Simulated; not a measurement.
# As4Nb5Pd4, r2SCAN: a self-consistent calculation at fixed positions

Program: an electronic-structure code (development build), plane waves with its own PAW datasets. The cell matches entry 1536211 of the Crystallography Open Database, at 1.030 times its volume per atom.

## Input

Lengths are in Å, energies in eV and positions fractional. Keys for the starting density, mixing and convergence are left out.

```yaml
crystal:
  lattice:
    - [-5.27498131, 5.27498131, 1.91229877]
    - [5.27498131, -5.27498131, 1.91229877]
    - [5.27498131, 5.27498131, -1.91229877]
  atoms:
    - { symbol: As, position: [0.24482, 0.06659, 0.31141] }
    - { symbol: As, position: [0.06659, 0.75518, 0.82177] }
    - { symbol: As, position: [0.75518, 0.93341, 0.68859] }
    - { symbol: As, position: [0.93341, 0.24482, 0.17823] }
    - { symbol: Nb, position: [0.38055, 0.30972, 0.69027] }
    - { symbol: Nb, position: [0.30972, 0.61945, 0.92917] }
    - { symbol: Nb, position: [0.61945, 0.69028, 0.30973] }
    - { symbol: Nb, position: [0.69028, 0.38055, 0.07083] }
    - { symbol: Pd, position: [0.11028, 0.40547, 0.51575] }
    - { symbol: Pd, position: [0.40547, 0.88972, 0.29519] }
    - { symbol: Pd, position: [0.88972, 0.59453, 0.48425] }
    - { symbol: Pd, position: [0.59453, 0.11028, 0.70481] }
    - { symbol: Nb, position: [0.0, 0.0, 0.0] }
kpoints:
  mp_grid: { grid: [5, 5, 3], shift: [0.5, 0.5, 0.5] }
magnetization:
  spin_polarized: false
scf:
  occupations: { method: fermi_dirac }
  lower_state_search: "off"
hamiltonian:
  pseudopotentials: { kind: paw }
  xc: r2scan
basis:
  ecutwfc: 500
```

## Result

- Free energy: -70226.9149 eV per cell, -5402.0704 eV per atom (its zero depends on the PAW datasets)
- Energy extrapolated to zero smearing: -70226.8143 eV per cell
- Valence electrons: 197
- k-points at the start of the run: 38
- Spin: not polarised

Electrons near each atom are the smooth valence density's integral over a sphere (radii in Å: As 1.40, Nb 1.40, Pd 1.40). The spheres may overlap, only waves up to 11 Å⁻¹ are summed, and the values aren't ionic charges.

| Atom | Electrons |
|---|---|
| As 1 | 14.61 |
| As 2 | 14.61 |
| As 3 | 14.61 |
| As 4 | 14.61 |
| Nb 5 | 11.23 |
| Nb 6 | 11.23 |
| Nb 7 | 11.23 |
| Nb 8 | 11.23 |
| Pd 9 | 17.56 |
| Pd 10 | 17.56 |
| Pd 11 | 17.56 |
| Pd 12 | 17.56 |
| Nb 13 | 11.41 |

Long-wave Fourier components of the smooth valence density, as its integral over the cell times exp(-iG·r), in electrons:

| h k l | d, Å | Re | Im |
|---|---|---|---|
| 0 0 1 | 7.460 | -17.0 | 0.00 |
| 1 -1 0 | 7.460 | -17.0 | 0.00 |
| 1 -1 1 | 5.275 | 5.61 | 0.00 |
| 1 -1 -1 | 5.275 | 5.61 | 0.00 |
| 0 0 2 | 3.730 | -19.9 | 0.00 |
| 2 -2 0 | 3.730 | -19.9 | 0.00 |
| 0 1 0 | 3.596 | 9.91 | 0.00 |
| 0 1 -1 | 3.596 | 9.91 | 0.00 |
| 1 0 0 | 3.596 | 9.91 | 0.00 |
| 1 0 -1 | 3.596 | 9.91 | 0.00 |
| 1 -1 2 | 3.336 | 23.9 | 0.00 |
| 1 -1 -2 | 3.336 | -10.5 | 0.00 |
| 2 -2 1 | 3.336 | -10.5 | 0.00 |
| 2 -2 -1 | 3.336 | 23.9 | 0.00 |

This state isn't known to be the ground state.
